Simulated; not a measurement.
# Pt5OAg, Hartree-Fock: a self-consistent calculation at fixed positions

Program: an electronic-structure code (development build), plane waves with its own PAW datasets. The cell is a known structure type with other elements put in, at an estimated volume. It was generated, and needn't be a real material.

## Input

Lengths are in Å, energies in eV and positions fractional. Keys for the starting density, mixing and convergence are left out.

```yaml
crystal:
  lattice:
    - [3.887593, 0.0, 0.0]
    - [0.0, 3.887593, 0.0]
    - [0.0, 0.0, 7.013946]
  atoms:
    - { symbol: Pt, position: [0.0, 0.5, 0.27938] }
    - { symbol: Pt, position: [0.5, 0.0, 0.27938] }
    - { symbol: Pt, position: [0.0, 0.5, 0.72062] }
    - { symbol: Pt, position: [0.5, 0.0, 0.72062] }
    - { symbol: Pt, position: [0.0, 0.0, 0.0] }
    - { symbol: O, position: [0.0, 0.0, 0.5] }
    - { symbol: Ag, position: [0.5, 0.5, 0.0] }
kpoints:
  mp_grid: { grid: [3, 3, 2], shift: [0, 0, 0] }
magnetization:
  spin_polarized: false
scf:
  occupations: { method: fermi_dirac, width: 0.113 }
hamiltonian:
  pseudopotentials: { kind: paw }
  xc: hf
basis:
  ecutwfc: 420
```

## Result

The hybrid ran on the mesh above. Its free energy and density were then corrected to a 5×5×3 mesh, by adding the change that a PBE run showed between the two meshes.

- Free energy: -70036.5015 eV per cell, -10005.2145 eV per atom (its zero depends on the PAW datasets)
- Valence electrons: 115
- k-points at the start of the run: 6
- Spin: not polarised

Electrons near each atom are the smooth valence density's integral over a sphere (radii in Å: Pt 1.40, O 0.95, Ag 1.40). The spheres may overlap, only waves up to 11 Å⁻¹ are summed, and the values aren't ionic charges.

| Atom | Electrons |
|---|---|
| Pt 1 | 16.97 |
| Pt 2 | 16.97 |
| Pt 3 | 16.97 |
| Pt 4 | 16.97 |
| Pt 5 | 17.14 |
| O 6 | 5.60 |
| Ag 7 | 18.46 |

Long-wave Fourier components of the smooth valence density, as its integral over the cell times exp(-iG·r), in electrons:

| h k l | d, Å | Re | Im |
|---|---|---|---|
| 0 0 1 | 7.014 | 16.2 | 0.00 |
| 0 1 0 | 3.888 | 3.38 | 0.00 |
| 1 0 0 | 3.888 | 3.38 | 0.00 |
| 0 0 2 | 3.507 | -15.0 | 0.00 |
| 0 1 1 | 3.400 | -6.50 | 0.00 |
| 0 1 -1 | 3.400 | -6.50 | 0.00 |
| 1 0 1 | 3.400 | -6.50 | 0.00 |
| 1 0 -1 | 3.400 | -6.50 | 0.00 |
| 1 1 0 | 2.749 | -13.9 | 0.00 |
| 1 -1 0 | 2.749 | -13.9 | 0.00 |
| 0 1 2 | 2.604 | 2.12 | 0.00 |
| 0 1 -2 | 2.604 | 2.12 | 0.00 |
| 1 0 2 | 2.604 | 2.12 | 0.00 |
| 1 0 -2 | 2.604 | 2.12 | 0.00 |

This state isn't known to be the ground state.
